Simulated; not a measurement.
# CuSm, PBE: a self-consistent calculation at fixed positions

Program: an electronic-structure code (development build), plane waves with its own PAW datasets. The cell is a known structure type with other elements put in, at an estimated volume. It was generated, and needn't be a real material.

## Input

Lengths are in Å, energies in eV and positions fractional. Keys for the starting density, mixing and convergence are left out.

```yaml
crystal:
  lattice:
    - [3.62741393, 0.0, 0.0]
    - [0.0, 3.62741393, 0.0]
    - [0.0, 0.0, 3.62741393]
  atoms:
    - { symbol: Cu, position: [0.5, 0.5, 0.5] }
    - { symbol: Sm, position: [0.0, 0.0, 0.0] }
kpoints:
  mp_grid: { grid: [5, 5, 5], shift: [0.5, 0.5, 0.5] }
magnetization:
  spin_polarized: true
scf:
  occupations: { method: methfessel_paxton, width: 0.0771 }
hamiltonian:
  pseudopotentials: { kind: paw }
  xc: pbe
basis:
  ecutwfc: 420
```

## Result

- Free energy: -14869.8937 eV per cell, -7434.9468 eV per atom (its zero depends on the PAW datasets)
- Energy extrapolated to zero smearing: -14869.8931 eV per cell
- Valence electrons: 35
- k-points at the start of the run: 10
- Spin: collinear
- Total spin moment of the cell: about 6.0 μB

Electrons near each atom are the smooth valence density's integral over a sphere (radii in Å: Cu 1.40, Sm 1.40). The spheres may overlap, only waves up to 11 Å⁻¹ are summed, and the values aren't ionic charges. The spin moments are the program's own, from other spheres that don't overlap.

| Atom | Electrons | Spin moment, μB |
|---|---|---|
| Cu 1 | 18.29 | 0.06 |
| Sm 2 | 13.87 | 5.67 |

Long-wave Fourier components of the smooth valence density, as its integral over the cell times exp(-iG·r), in electrons:

| h k l | d, Å | Re | Im |
|---|---|---|---|
| 0 0 1 | 3.627 | -5.52 | 0.00 |
| 0 1 0 | 3.627 | -5.52 | 0.00 |
| 1 0 0 | 3.627 | -5.52 | 0.00 |
| 0 1 1 | 2.565 | 20.8 | 0.00 |
| 0 1 -1 | 2.565 | 20.8 | 0.00 |
| 1 0 1 | 2.565 | 20.8 | 0.00 |
| 1 0 -1 | 2.565 | 20.8 | 0.00 |
| 1 1 0 | 2.565 | 20.8 | 0.00 |
| 1 -1 0 | 2.565 | 20.8 | 0.00 |
| 1 1 1 | 2.094 | -6.04 | 0.00 |
| 1 1 -1 | 2.094 | -6.04 | 0.00 |
| 1 -1 1 | 2.094 | -6.04 | 0.00 |
| 1 -1 -1 | 2.094 | -6.04 | 0.00 |
| 0 0 2 | 1.814 | 14.8 | 0.00 |

This state isn't known to be the ground state. An open f shell has many self-consistent states, and a run often ends in a higher one.
